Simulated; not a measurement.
# Li4Br8, a composed functional: a self-consistent calculation at fixed positions

Program: an electronic-structure code (development build), plane waves with its own PAW datasets. The cell is a known structure type with other elements put in, then strained and with its atoms displaced. It was generated, and needn't be a real material.

## Input

Lengths are in Å, energies in eV and positions fractional. Keys for the starting density, mixing and convergence are left out.

```yaml
crystal:
  lattice:
    - [8.34974, 0.055685, -0.178442]
    - [0.047461, 7.360271, 0.037675]
    - [-0.089862, 0.022261, 4.306801]
  atoms:
    - { symbol: Li, position: [0.090633, 0.290383, 0.309382] }
    - { symbol: Li, position: [0.903765, 0.746844, 0.725591] }
    - { symbol: Li, position: [0.568613, 0.256321, 0.72876] }
    - { symbol: Li, position: [0.433792, 0.75051, 0.203997] }
    - { symbol: Br, position: [0.080216, 0.869993, 0.300362] }
    - { symbol: Br, position: [0.96091, 0.125161, 0.709252] }
    - { symbol: Br, position: [0.551822, 0.641207, 0.773944] }
    - { symbol: Br, position: [0.427437, 0.356692, 0.216111] }
    - { symbol: Br, position: [0.848273, 0.487518, 0.235496] }
    - { symbol: Br, position: [0.124645, 0.553823, 0.718527] }
    - { symbol: Br, position: [0.315161, 0.081282, 0.748506] }
    - { symbol: Br, position: [0.640512, 0.970232, 0.233717] }
kpoints:
  mp_grid: { grid: [2, 3, 4], shift: [0.0, 0.0, 0.0] }
magnetization:
  spin_polarized: false
scf:
  occupations: { method: fermi_dirac, width: 0.0326 }
  lower_state_search: "off"
hamiltonian:
  pseudopotentials: { kind: paw }
  xc:
    exchange: { pbe: { weight: 1.0, kappa: 1.192, mu: 0.2197 } }
    correlation: { pbe: { weight: 1.0, beta: 0.083 } }
basis:
  ecutwfc: 420
```

## Result

- Free energy: -23092.6532 eV per cell, -1924.3878 eV per atom (its zero depends on the PAW datasets)
- Energy extrapolated to zero smearing: -23092.6251 eV per cell
- Valence electrons: 68
- k-points at the start of the run: 14
- Spin: not polarised

Electrons near each atom are the smooth valence density's integral over a sphere (radii in Å: Li 1.40, Br 1.40). The spheres may overlap, only waves up to 11 Å⁻¹ are summed, and the values aren't ionic charges.

| Atom | Electrons |
|---|---|
| Li 1 | 2.72 |
| Li 2 | 2.70 |
| Li 3 | 2.62 |
| Li 4 | 2.83 |
| Br 5 | 5.97 |
| Br 6 | 6.01 |
| Br 7 | 6.05 |
| Br 8 | 6.02 |
| Br 9 | 6.03 |
| Br 10 | 6.04 |
| Br 11 | 5.99 |
| Br 12 | 6.03 |

Long-wave Fourier components of the smooth valence density, as its integral over the cell times exp(-iG·r), in electrons:

| h k l | d, Å | Re | Im |
|---|---|---|---|
| 1 0 0 | 8.344 | 1.12 | -2.28 |
| 0 1 0 | 7.359 | -0.53 | -0.12 |
| 1 1 0 | 5.556 | -2.04 | -0.25 |
| 1 -1 0 | 5.483 | 3.22 | -2.16 |
| 0 0 1 | 4.304 | -1.78 | 0.23 |
| 2 0 0 | 4.172 | 11.8 | -2.12 |
| 1 0 -1 | 3.893 | -8.94 | -0.37 |
| 1 0 1 | 3.761 | -1.72 | 2.86 |
| 0 1 1 | 3.733 | -0.94 | 0.96 |
| 0 1 -1 | 3.698 | -1.94 | 0.53 |
| 0 2 0 | 3.680 | 2.91 | -2.67 |
| 2 1 0 | 3.650 | 3.27 | -1.34 |
| 2 -1 0 | 3.608 | -6.47 | -2.97 |
| 1 -1 -1 | 3.446 | 0.45 | -2.14 |

This state isn't known to be the ground state.
